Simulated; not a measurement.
# O6Mn2Ni2, PBE +U: a self-consistent calculation at fixed positions

Program: an electronic-structure code (development build), plane waves with its own PAW datasets. The cell is a known structure type with other elements put in, at an estimated volume. It was generated, and needn't be a real material.

## Input

Lengths are in Å, energies in eV and positions fractional. Keys for the starting density, mixing and convergence are left out.

```yaml
crystal:
  lattice:
    - [2.33157783, -4.46748482, 0.0]
    - [0.0, 2.84216257, -4.16134588]
    - [3.11424403, 4.46748482, 0.0]
  atoms:
    - { symbol: O, position: [0.53, 0.785, 0.67] }
    - { symbol: O, position: [0.215, 0.075, 0.67] }
    - { symbol: O, position: [0.925, 0.47, 0.67] }
    - { symbol: O, position: [0.47, 0.215, 0.33] }
    - { symbol: O, position: [0.785, 0.925, 0.33] }
    - { symbol: O, position: [0.075, 0.53, 0.33] }
    - { symbol: Mn, position: [0.142, 0.858, 0.426] }
    - { symbol: Mn, position: [0.858, 0.142, 0.574] }
    - { symbol: Ni, position: [0.352, 0.648, 0.056] }
    - { symbol: Ni, position: [0.648, 0.352, 0.944] }
kpoints:
  mp_grid: { grid: [4, 4, 4], shift: [0.0, 0.0, 0.5] }
magnetization:
  spin_polarized: true
scf:
  occupations: { method: fermi_dirac }
hamiltonian:
  pseudopotentials: { kind: paw }
  xc: pbe
  hubbard:
    projectors: atomic
    sites:
      - { species: Mn, l: d, u_eff: 5.66 }
      - { species: Ni, l: d, u_eff: 3.95 }
basis:
  ecutwfc: 420
```

## Result

- Free energy: -22865.0524 eV per cell, -2286.5052 eV per atom (its zero depends on the PAW datasets)
- Energy extrapolated to zero smearing: -22865.0514 eV per cell
- Valence electrons: 102
- k-points at the start of the run: 32 (the crystal's symmetry wasn't imposed)
- Spin: collinear
- Total spin moment of the cell: about 2.0 μB

Electrons near each atom are the smooth valence density's integral over a sphere (radii in Å: O 0.95, Mn 1.40, Ni 1.38). The spheres may overlap, only waves up to 11 Å⁻¹ are summed, and the values aren't ionic charges. The spin moments are the program's own, from other spheres that don't overlap.

| Atom | Electrons | Spin moment, μB |
|---|---|---|
| O 1 | 5.74 | -0.16 |
| O 2 | 5.74 | -0.16 |
| O 3 | 5.74 | -0.16 |
| O 4 | 5.74 | -0.16 |
| O 5 | 5.74 | -0.16 |
| O 6 | 5.74 | -0.16 |
| Mn 7 | 16.54 | 2.56 |
| Mn 8 | 16.54 | 2.56 |
| Ni 9 | 17.03 | -1.59 |
| Ni 10 | 17.03 | -1.59 |

Long-wave Fourier components of the smooth valence density, as its integral over the cell times exp(-iG·r), in electrons:

| h k l | d, Å | Re | Im |
|---|---|---|---|
| 0 0 1 | 4.604 | -8.31 | 0.00 |
| 0 1 0 | 4.161 | -1.93 | 0.00 |
| 1 0 0 | 4.161 | -1.93 | 0.00 |
| 1 -1 -1 | 4.161 | -1.93 | 0.00 |
| 0 1 1 | 3.689 | -16.6 | 0.00 |
| 1 0 -1 | 3.689 | -16.6 | 0.00 |
| 1 -1 0 | 3.689 | -16.6 | 0.00 |
| 0 1 -1 | 2.708 | -36.8 | 0.00 |
| 1 0 1 | 2.708 | -36.8 | 0.00 |
| 1 -1 -2 | 2.708 | -36.8 | 0.00 |
| 1 1 0 | 2.520 | 31.5 | 0.00 |
| 1 -2 -1 | 2.520 | 31.5 | 0.00 |
| 2 -1 -1 | 2.520 | 31.5 | 0.00 |
| 1 -1 1 | 2.334 | -1.33 | 0.00 |

This state isn't known to be the ground state.
